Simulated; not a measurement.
# S8Mg2Sc4, PBE: a self-consistent calculation at fixed positions

Program: an electronic-structure code (development build), plane waves with its own PAW datasets. The cell is strained, with displaced atoms. It was generated, and needn't be a real material.

## Input

Lengths are in Å, energies in eV and positions fractional. Keys for the starting density, mixing and convergence are left out.

```yaml
crystal:
  lattice:
    - [0.119089, 5.358914, 5.288688]
    - [5.33559, 0.020597, 5.38718]
    - [5.222909, 5.344726, 0.133277]
  atoms:
    - { symbol: S, position: [0.389551, 0.378535, 0.379789] }
    - { symbol: S, position: [0.402802, 0.869425, 0.873863] }
    - { symbol: S, position: [0.382954, 0.391705, 0.846268] }
    - { symbol: S, position: [0.871065, 0.393657, 0.883781] }
    - { symbol: S, position: [0.844765, 0.395344, 0.364513] }
    - { symbol: S, position: [0.855767, 0.876004, 0.86635] }
    - { symbol: S, position: [0.387255, 0.856751, 0.385163] }
    - { symbol: S, position: [0.852087, 0.867162, 0.420334] }
    - { symbol: Mg, position: [0.996807, 0.999894, 0.007374] }
    - { symbol: Mg, position: [0.249217, 0.264809, 0.251897] }
    - { symbol: Sc, position: [0.623009, 0.637483, 0.629484] }
    - { symbol: Sc, position: [0.112255, 0.647912, 0.617965] }
    - { symbol: Sc, position: [0.627141, 0.631038, 0.113947] }
    - { symbol: Sc, position: [0.621836, 0.134893, 0.632705] }
kpoints:
  mp_grid: { grid: [3, 3, 3], shift: [0.0, 0.0, 0.5] }
magnetization:
  spin_polarized: false
scf:
  occupations: { method: fermi_dirac }
  lower_state_search: "off"
hamiltonian:
  pseudopotentials: { kind: paw }
  xc: pbe
basis:
  ecutwfc: 420
```

## Result

- Free energy: -19631.9396 eV per cell, -1402.2814 eV per atom (its zero depends on the PAW datasets)
- Energy extrapolated to zero smearing: -19631.9395 eV per cell
- Valence electrons: 112
- k-points at the start of the run: 14
- Spin: not polarised

Electrons near each atom are the smooth valence density's integral over a sphere (radii in Å: S 1.32, Mg 1.40, Sc 1.40). The spheres may overlap, only waves up to 11 Å⁻¹ are summed, and the values aren't ionic charges.

| Atom | Electrons |
|---|---|
| S 1 | 5.45 |
| S 2 | 5.50 |
| S 3 | 5.47 |
| S 4 | 5.46 |
| S 5 | 5.46 |
| S 6 | 5.50 |
| S 7 | 5.44 |
| S 8 | 5.53 |
| Mg 9 | 9.00 |
| Mg 10 | 9.08 |
| Sc 11 | 9.62 |
| Sc 12 | 9.62 |
| Sc 13 | 9.74 |
| Sc 14 | 9.68 |

Long-wave Fourier components of the smooth valence density, as its integral over the cell times exp(-iG·r), in electrons:

| h k l | d, Å | Re | Im |
|---|---|---|---|
| 1 1 1 | 6.199 | -6.35 | -7.40 |
| 0 1 0 | 6.167 | -5.74 | 7.51 |
| 1 0 0 | 6.012 | -6.94 | 7.78 |
| 0 0 1 | 5.991 | -5.30 | 6.24 |
| 1 0 1 | 5.341 | -1.08 | -0.07 |
| 1 1 0 | 5.267 | -0.90 | 0.76 |
| 0 1 1 | 5.216 | -2.31 | 0.75 |
| 1 2 1 | 3.791 | 15.6 | -0.78 |
| 2 1 1 | 3.763 | 15.9 | -2.10 |
| 0 1 -1 | 3.738 | 15.5 | -2.53 |
| 1 1 2 | 3.734 | 15.5 | -2.42 |
| 1 -1 0 | 3.730 | 15.8 | 0.04 |
| 1 0 -1 | 3.627 | 15.6 | 1.56 |
| 2 1 2 | 3.230 | 15.8 | -15.1 |

This state isn't known to be the ground state.
